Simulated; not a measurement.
# MoSi6, PBE: a self-consistent calculation at fixed positions

Program: an electronic-structure code (development build), plane waves with its own PAW datasets. The cell is a known structure type with other elements put in, then strained and with its atoms displaced. It was generated, and needn't be a real material.

## Input

Lengths are in Å, energies in eV and positions fractional. Keys for the starting density, mixing and convergence are left out.

```yaml
crystal:
  lattice:
    - [4.81973, 0.103006, 0.073971]
    - [0.103006, 4.882839, 0.022895]
    - [0.073971, 0.022895, 4.972529]
  atoms:
    - { symbol: Mo, position: [0.989282, 0.99556, 0.983346] }
    - { symbol: Si, position: [0.492994, 0.512855, 0.222297] }
    - { symbol: Si, position: [0.51202, 0.490902, 0.809405] }
    - { symbol: Si, position: [0.255098, 0.479709, 0.495001] }
    - { symbol: Si, position: [0.778228, 0.500186, 0.501067] }
    - { symbol: Si, position: [0.509781, 0.193452, 0.505025] }
    - { symbol: Si, position: [0.484791, 0.799692, 0.503807] }
kpoints:
  mp_grid: { grid: [4, 4, 4], shift: [0.0, 0.5, 0.5] }
magnetization:
  spin_polarized: false
scf:
  occupations: { method: fermi_dirac }
  lower_state_search: "off"
hamiltonian:
  pseudopotentials: { kind: paw }
  xc: pbe
basis:
  ecutwfc: 420
```

## Result

- Free energy: -8744.2900 eV per cell, -1249.1843 eV per atom (its zero depends on the PAW datasets)
- Energy extrapolated to zero smearing: -8744.1448 eV per cell
- Valence electrons: 38
- k-points at the start of the run: 32
- Spin: not polarised

Electrons near each atom are the smooth valence density's integral over a sphere (radii in Å: Mo 1.40, Si 1.40). The spheres may overlap, only waves up to 11 Å⁻¹ are summed, and the values aren't ionic charges.

| Atom | Electrons |
|---|---|
| Mo 1 | 12.07 |
| Si 2 | 5.36 |
| Si 3 | 4.86 |
| Si 4 | 5.56 |
| Si 5 | 5.03 |
| Si 6 | 5.24 |
| Si 7 | 5.18 |

Long-wave Fourier components of the smooth valence density, as its integral over the cell times exp(-iG·r), in electrons:

| h k l | d, Å | Re | Im |
|---|---|---|---|
| 0 0 1 | 4.971 | 1.98 | 1.06 |
| 0 1 0 | 4.879 | 2.44 | 0.07 |
| 1 0 0 | 4.815 | 1.14 | 0.66 |
| 1 0 1 | 3.511 | 10.8 | 1.70 |
| 1 1 0 | 3.502 | 10.9 | 0.77 |
| 0 1 1 | 3.497 | 10.4 | 1.54 |
| 0 1 -1 | 3.468 | 9.96 | -0.68 |
| 1 0 -1 | 3.408 | 11.1 | -0.22 |
| 1 -1 0 | 3.357 | 10.5 | 0.36 |
| 1 1 1 | 2.901 | 8.35 | 1.35 |
| 1 1 -1 | 2.826 | 8.08 | -0.03 |
| 1 -1 1 | 2.802 | 8.22 | 0.89 |
| 1 -1 -1 | 2.763 | 7.47 | -0.39 |
| 0 0 2 | 2.485 | 7.63 | 1.48 |

This state isn't known to be the ground state.
